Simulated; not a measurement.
# Cu2F4, PBE +U: a self-consistent calculation at fixed positions

Program: an electronic-structure code (development build), plane waves with its own PAW datasets. The cell is a known structure type with other elements put in, at an estimated volume. It was generated, and needn't be a real material.

## Input

Lengths are in Å, energies in eV and positions fractional. Keys for the starting density, mixing and convergence are left out.

```yaml
crystal:
  lattice:
    - [4.76613649, 0.0, 0.0]
    - [0.0, 4.76613649, 0.0]
    - [0.0, 0.0, 3.13302781]
  atoms:
    - { symbol: Cu, position: [0.0, 0.0, 0.0], spin: 1.0 }
    - { symbol: Cu, position: [0.5, 0.5, 0.5], spin: 1.0 }
    - { symbol: F, position: [0.304, 0.304, 0.0] }
    - { symbol: F, position: [0.696, 0.696, 0.0] }
    - { symbol: F, position: [0.804, 0.196, 0.5] }
    - { symbol: F, position: [0.196, 0.804, 0.5] }
kpoints:
  mp_grid: { grid: [4, 4, 6], shift: [0.5, 0.5, 0.0] }
magnetization:
  spin_polarized: true
scf:
  occupations: { method: fermi_dirac }
hamiltonian:
  pseudopotentials: { kind: paw }
  xc: pbe
  hubbard:
    projectors: all-electron-ortho-atomic
    sites: [{ species: Cu, l: d, u_eff: 1.84 }]
basis:
  ecutwfc: 420
```

## Result

- Free energy: -16480.8155 eV per cell, -2746.8026 eV per atom (its zero depends on the PAW datasets)
- Energy extrapolated to zero smearing: -16480.7770 eV per cell
- Valence electrons: 66
- k-points at the start of the run: 12
- Spin: collinear
- Total spin moment of the cell: about 2.0 μB

Electrons near each atom are the smooth valence density's integral over a sphere (radii in Å: Cu 1.40, F 0.96). The spheres may overlap, only waves up to 11 Å⁻¹ are summed, and the values aren't ionic charges. The spin moments are the program's own, from other spheres that don't overlap.

| Atom | Electrons | Spin moment, μB |
|---|---|---|
| Cu 1 | 18.55 | 0.72 |
| Cu 2 | 18.55 | 0.72 |
| F 3 | 6.70 | 0.14 |
| F 4 | 6.70 | 0.14 |
| F 5 | 6.70 | 0.14 |
| F 6 | 6.70 | 0.14 |

Long-wave Fourier components of the smooth valence density, as its integral over the cell times exp(-iG·r), in electrons:

| h k l | d, Å | Re | Im |
|---|---|---|---|
| 1 1 0 | 3.370 | 32.6 | 0.00 |
| 1 -1 0 | 3.370 | 32.6 | 0.00 |
| 0 1 1 | 2.618 | 20.3 | 0.00 |
| 0 1 -1 | 2.618 | 20.3 | 0.00 |
| 1 0 1 | 2.618 | 20.3 | 0.00 |
| 1 0 -1 | 2.618 | 20.3 | 0.00 |
| 0 2 0 | 2.383 | 11.1 | 0.00 |
| 2 0 0 | 2.383 | 11.1 | 0.00 |
| 1 1 1 | 2.295 | -16.2 | 0.00 |
| 1 1 -1 | 2.295 | -16.2 | 0.00 |
| 1 -1 1 | 2.295 | 16.2 | 0.00 |
| 1 -1 -1 | 2.295 | 16.2 | 0.00 |
| 1 2 0 | 2.131 | 10.0 | 0.00 |
| 1 -2 0 | 2.131 | -10.0 | 0.00 |

This state isn't known to be the ground state.
